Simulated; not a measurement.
# Sb2NaCaTi2O, PBE with spin-orbit coupling: a self-consistent calculation at fixed positions

Program: an electronic-structure code (development build), plane waves with its own PAW datasets. The cell is a crystal's, with a point defect. It was generated, and needn't be a real material.

## Input

Lengths are in Å, energies in eV and positions fractional. Keys for the starting density, mixing and convergence are left out.

```yaml
crystal:
  lattice:
    - [-0.056457, 4.221603, -0.04775]
    - [4.144824, -0.056457, -0.023492]
    - [2.091018, 2.177771, -8.593226]
  atoms:
    - { symbol: Sb, position: [0.087956, 0.097363, 0.764444] }
    - { symbol: Sb, position: [0.851352, 0.88235, 0.233552] }
    - { symbol: Na, position: [0.354507, 0.345401, 0.343467] }
    - { symbol: Ca, position: [0.710022, 0.676995, 0.644971] }
    - { symbol: Ti, position: [0.469911, 0.941791, 0.011724], spin: 1, spin_axis: [0.22958, 0.2391, -0.94346] }
    - { symbol: Ti, position: [0.049908, 0.586768, 0.967932], spin: 1, spin_axis: [0.22958, 0.2391, -0.94346] }
    - { symbol: O, position: [0.56299, 0.506844, 0.99585] }
kpoints:
  mp_grid: { grid: [5, 5, 2], shift: [0.0, 0.0, 0.5] }
magnetization:
  noncollinear: true
  spin_orbit: true
scf:
  occupations: { method: cold, width: 0.0196 }
hamiltonian:
  pseudopotentials: { kind: paw_fr }
  xc: pbe
basis:
  ecutwfc: 420
```

## Result

- Free energy: -21847.9572 eV per cell, -3121.1367 eV per atom (its zero depends on the PAW datasets)
- Energy extrapolated to zero smearing: -21847.9572 eV per cell
- Valence electrons: 79
- k-points at the start of the run: 50
- Spin: spinor wavefunctions, with every site's spin moment under 0.01 μB

Electrons near each atom are the smooth valence density's integral over a sphere (radii in Å: Sb 1.40, Na 1.40, Ca 1.40, Ti 1.40, O 0.95). The spheres may overlap, only waves up to 11 Å⁻¹ are summed, and the values aren't ionic charges.

| Atom | Electrons |
|---|---|
| Sb 1 | 13.45 |
| Sb 2 | 13.26 |
| Na 3 | 8.32 |
| Ca 4 | 8.47 |
| Ti 5 | 11.29 |
| Ti 6 | 11.27 |
| O 7 | 5.71 |

Long-wave Fourier components of the smooth valence density, as its integral over the cell times exp(-iG·r), in electrons:

| h k l | d, Å | Re | Im |
|---|---|---|---|
| 0 0 1 | 8.556 | 20.3 | 1.60 |
| 0 0 2 | 4.278 | -4.46 | 2.27 |
| 1 0 1 | 4.119 | 4.88 | 4.57 |
| 1 0 0 | 4.075 | 4.83 | 1.44 |
| 0 1 1 | 4.038 | 4.66 | 7.48 |
| 0 1 0 | 4.016 | 5.57 | 9.27 |
| 1 0 2 | 3.430 | -3.05 | -2.19 |
| 0 1 2 | 3.371 | -4.64 | 1.79 |
| 1 0 -1 | 3.356 | -4.03 | -9.21 |
| 0 1 -1 | 3.334 | -0.98 | 7.30 |
| 1 -1 0 | 2.998 | 19.6 | -1.28 |
| 1 1 1 | 2.917 | 20.6 | 0.95 |
| 0 0 3 | 2.852 | 23.5 | 3.53 |
| 1 -1 1 | 2.836 | -12.6 | -2.67 |

This state isn't known to be the ground state.
